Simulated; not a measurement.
# As2SrTa2, PBE0: a self-consistent calculation at fixed positions

Program: an electronic-structure code (development build), plane waves with its own PAW datasets. The cell is a known structure type with other elements put in, at an estimated volume. It was generated, and needn't be a real material.

## Input

Lengths are in Å, energies in eV and positions fractional. Keys for the starting density, mixing and convergence are left out.

```yaml
crystal:
  lattice:
    - [2.190247, 3.793619, 0.0]
    - [-2.190247, 3.793619, 0.0]
    - [0.0, 0.0, 7.382569]
  atoms:
    - { symbol: As, position: [0.3333, 0.3334, 0.26] }
    - { symbol: As, position: [0.6667, 0.6666, 0.74] }
    - { symbol: Sr, position: [0.0, 0.0, 0.0] }
    - { symbol: Ta, position: [0.3333, 0.3334, 0.62] }
    - { symbol: Ta, position: [0.6667, 0.6666, 0.38] }
kpoints:
  mp_grid: { grid: [3, 3, 2], shift: [0, 0, 0] }
magnetization:
  spin_polarized: false
scf:
  occupations: { method: fermi_dirac, width: 0.0461 }
hamiltonian:
  pseudopotentials: { kind: paw }
  xc: pbe0
basis:
  ecutwfc: 420
```

## Result

The hybrid ran on the mesh above. Its free energy and density were then corrected to a 5×5×3 mesh, by adding the change that a PBE run showed between the two meshes.

- Free energy: -33124.1317 eV per cell, -6624.8263 eV per atom (its zero depends on the PAW datasets)
- Valence electrons: 66
- k-points at the start of the run: 8
- Spin: not polarised

Electrons near each atom are the smooth valence density's integral over a sphere (radii in Å: As 1.40, Sr 1.40, Ta 1.40). The spheres may overlap, only waves up to 11 Å⁻¹ are summed, and the values aren't ionic charges.

| Atom | Electrons |
|---|---|
| As 1 | 14.34 |
| As 2 | 14.34 |
| Sr 3 | 8.07 |
| Ta 4 | 11.02 |
| Ta 5 | 11.02 |

Long-wave Fourier components of the smooth valence density, as its integral over the cell times exp(-iG·r), in electrons:

| h k l | d, Å | Re | Im |
|---|---|---|---|
| 0 0 1 | 7.383 | -9.94 | 0.00 |
| 0 1 0 | 3.794 | -13.9 | 0.00 |
| 1 1 0 | 3.794 | -13.9 | 0.00 |
| 1 0 0 | 3.794 | -13.9 | 0.00 |
| 0 0 2 | 3.691 | -15.7 | 0.00 |
| 0 1 1 | 3.374 | 1.28 | 0.00 |
| 0 1 -1 | 3.374 | 21.3 | 0.00 |
| 1 1 1 | 3.374 | 21.3 | 0.00 |
| 1 1 -1 | 3.374 | 1.27 | 0.00 |
| 1 0 1 | 3.374 | 1.27 | 0.00 |
| 1 0 -1 | 3.374 | 21.3 | 0.00 |
| 0 1 2 | 2.646 | 5.25 | 0.00 |
| 0 1 -2 | 2.646 | 20.1 | 0.00 |
| 1 0 2 | 2.646 | 5.22 | 0.00 |

This state isn't known to be the ground state.
